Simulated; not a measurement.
# RuS4Mo2, r2SCAN: a self-consistent calculation at fixed positions

Program: an electronic-structure code (development build), plane waves with its own PAW datasets. The cell is a known structure type with other elements put in, at an estimated volume. It was generated, and needn't be a real material.

## Input

Lengths are in Å, energies in eV and positions fractional. Keys for the starting density, mixing and convergence are left out.

```yaml
crystal:
  lattice:
    - [0.0, 3.256712, 0.0]
    - [3.671806, -1.628356, 5.13016]
    - [2.83317, 0.0, -5.13016]
  atoms:
    - { symbol: Ru, position: [0.0, 0.0, 0.0] }
    - { symbol: S, position: [0.3622, 0.7244, 0.0228] }
    - { symbol: S, position: [0.6378, 0.2756, 0.9772] }
    - { symbol: S, position: [0.1045, 0.209, 0.4411] }
    - { symbol: S, position: [0.8955, 0.791, 0.5589] }
    - { symbol: Mo, position: [0.2569, 0.5138, 0.3095] }
    - { symbol: Mo, position: [0.7431, 0.4862, 0.6905] }
kpoints:
  mp_grid: { grid: [6, 3, 4], shift: [0.0, 0.5, 0.0] }
magnetization:
  spin_polarized: false
scf:
  occupations: { method: fermi_dirac }
  lower_state_search: "off"
hamiltonian:
  pseudopotentials: { kind: paw }
  xc: r2scan
basis:
  ecutwfc: 500
```

## Result

- Free energy: -19454.0693 eV per cell, -2779.1528 eV per atom (its zero depends on the PAW datasets)
- Energy extrapolated to zero smearing: -19454.0136 eV per cell
- Valence electrons: 68
- k-points at the start of the run: 38
- Spin: not polarised

Electrons near each atom are the smooth valence density's integral over a sphere (radii in Å: Ru 1.40, S 1.32, Mo 1.40). The spheres may overlap, only waves up to 11 Å⁻¹ are summed, and the values aren't ionic charges.

| Atom | Electrons |
|---|---|
| Ru 1 | 15.45 |
| S 2 | 5.63 |
| S 3 | 5.63 |
| S 4 | 5.73 |
| S 5 | 5.73 |
| Mo 6 | 12.96 |
| Mo 7 | 12.96 |

Long-wave Fourier components of the smooth valence density, as its integral over the cell times exp(-iG·r), in electrons:

| h k l | d, Å | Re | Im |
|---|---|---|---|
| 0 1 0 | 5.694 | -8.50 | 0.00 |
| 0 0 1 | 5.290 | 5.60 | 0.00 |
| 0 1 -1 | 5.130 | 17.9 | 0.00 |
| 0 1 1 | 3.242 | 14.2 | 0.00 |
| 0 2 -1 | 3.132 | 7.29 | 0.00 |
| 1 0 0 | 3.131 | 10.1 | 0.00 |
| 1 -1 0 | 3.131 | 10.1 | 0.00 |
| 0 1 -2 | 2.928 | 16.7 | 0.00 |
| 0 2 0 | 2.847 | 15.0 | 0.00 |
| 1 0 -1 | 2.846 | 18.0 | 0.00 |
| 1 -1 1 | 2.846 | 18.0 | 0.00 |
| 0 0 2 | 2.645 | 5.77 | 0.00 |
| 0 2 -2 | 2.565 | -9.16 | 0.00 |
| 1 0 1 | 2.565 | -9.92 | 0.00 |

This state isn't known to be the ground state.
